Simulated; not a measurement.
# HgO6H3, LDA with spin-orbit coupling: a self-consistent calculation at fixed positions

Program: an electronic-structure code (development build), plane waves with its own PAW datasets. The cell is a crystal's, with a point defect. It was generated, and needn't be a real material.

## Input

Lengths are in Å, energies in eV and positions fractional. Keys for the starting density, mixing and convergence are left out.

```yaml
crystal:
  lattice:
    - [4.79669, 0.015658, 0.043364]
    - [2.349929, 4.688201, 0.012818]
    - [1.363736, 1.925487, 5.057231]
  atoms:
    - { symbol: Hg, position: [0.001497, 0.003627, 0.9983] }
    - { symbol: O, position: [0.7814, 0.425857, 0.737177] }
    - { symbol: O, position: [0.544582, 0.890297, 0.317434] }
    - { symbol: O, position: [0.505061, 0.124975, 0.67012] }
    - { symbol: H, position: [0.692879, 0.133201, 0.697815] }
    - { symbol: O, position: [0.267622, 0.580067, 0.239027] }
    - { symbol: O, position: [0.869602, 0.337037, 0.277095] }
    - { symbol: H, position: [0.939496, 0.270517, 0.448959] }
    - { symbol: O, position: [0.170142, 0.67195, 0.702625] }
    - { symbol: H, position: [0.206819, 0.552088, 0.887291] }
kpoints:
  mp_grid: { grid: [4, 4, 4], shift: [0.0, 0.0, 0.5] }
magnetization:
  noncollinear: true
  spin_orbit: true
scf:
  occupations: { method: fermi_dirac, width: 0.0135 }
hamiltonian:
  pseudopotentials: { kind: paw_fr }
  xc: lda
total_charge: 1
basis:
  ecutwfc: 420
```

## Result

- Free energy: -16917.6816 eV per cell, -1691.7682 eV per atom (its zero depends on the PAW datasets)
- Energy extrapolated to zero smearing: -16917.6781 eV per cell
- Valence electrons: 58
- k-points at the start of the run: 32
- Spin: spinor wavefunctions, with every site's spin moment under 0.01 μB

Electrons near each atom are the smooth valence density's integral over a sphere (radii in Å: Hg 1.40, O 0.95, H 0.66). The spheres may overlap, only waves up to 11 Å⁻¹ are summed, and the values aren't ionic charges.

| Atom | Electrons |
|---|---|
| Hg 1 | 18.44 |
| O 2 | 5.21 |
| O 3 | 4.98 |
| O 4 | 5.39 |
| H 5 | 1.04 |
| O 6 | 5.15 |
| O 7 | 5.41 |
| H 8 | 1.04 |
| O 9 | 5.40 |
| H 10 | 1.03 |

Long-wave Fourier components of the smooth valence density, as its integral over the cell times exp(-iG·r), in electrons:

| h k l | d, Å | Re | Im |
|---|---|---|---|
| 0 0 1 | 5.048 | 8.69 | 0.83 |
| 0 1 0 | 4.377 | 8.59 | -1.35 |
| 1 0 0 | 4.268 | 12.3 | 0.88 |
| 0 1 1 | 4.104 | 14.6 | 0.82 |
| 1 1 1 | 3.925 | 11.1 | 0.89 |
| 1 1 0 | 3.920 | 15.4 | 0.40 |
| 1 0 1 | 3.394 | 15.0 | -1.26 |
| 1 0 -1 | 3.139 | 15.9 | -1.58 |
| 0 1 -1 | 2.846 | 7.96 | 0.48 |
| 1 1 2 | 2.642 | 15.2 | -1.47 |
| 1 1 -1 | 2.638 | 17.5 | -1.30 |
| 0 1 2 | 2.626 | 16.1 | 0.66 |
| 1 2 1 | 2.604 | 3.28 | 1.09 |
| 1 -1 0 | 2.590 | -6.29 | 2.64 |

A later search on this cell and these settings reached a state 205 meV per atom lower, so the state above isn't the ground state.
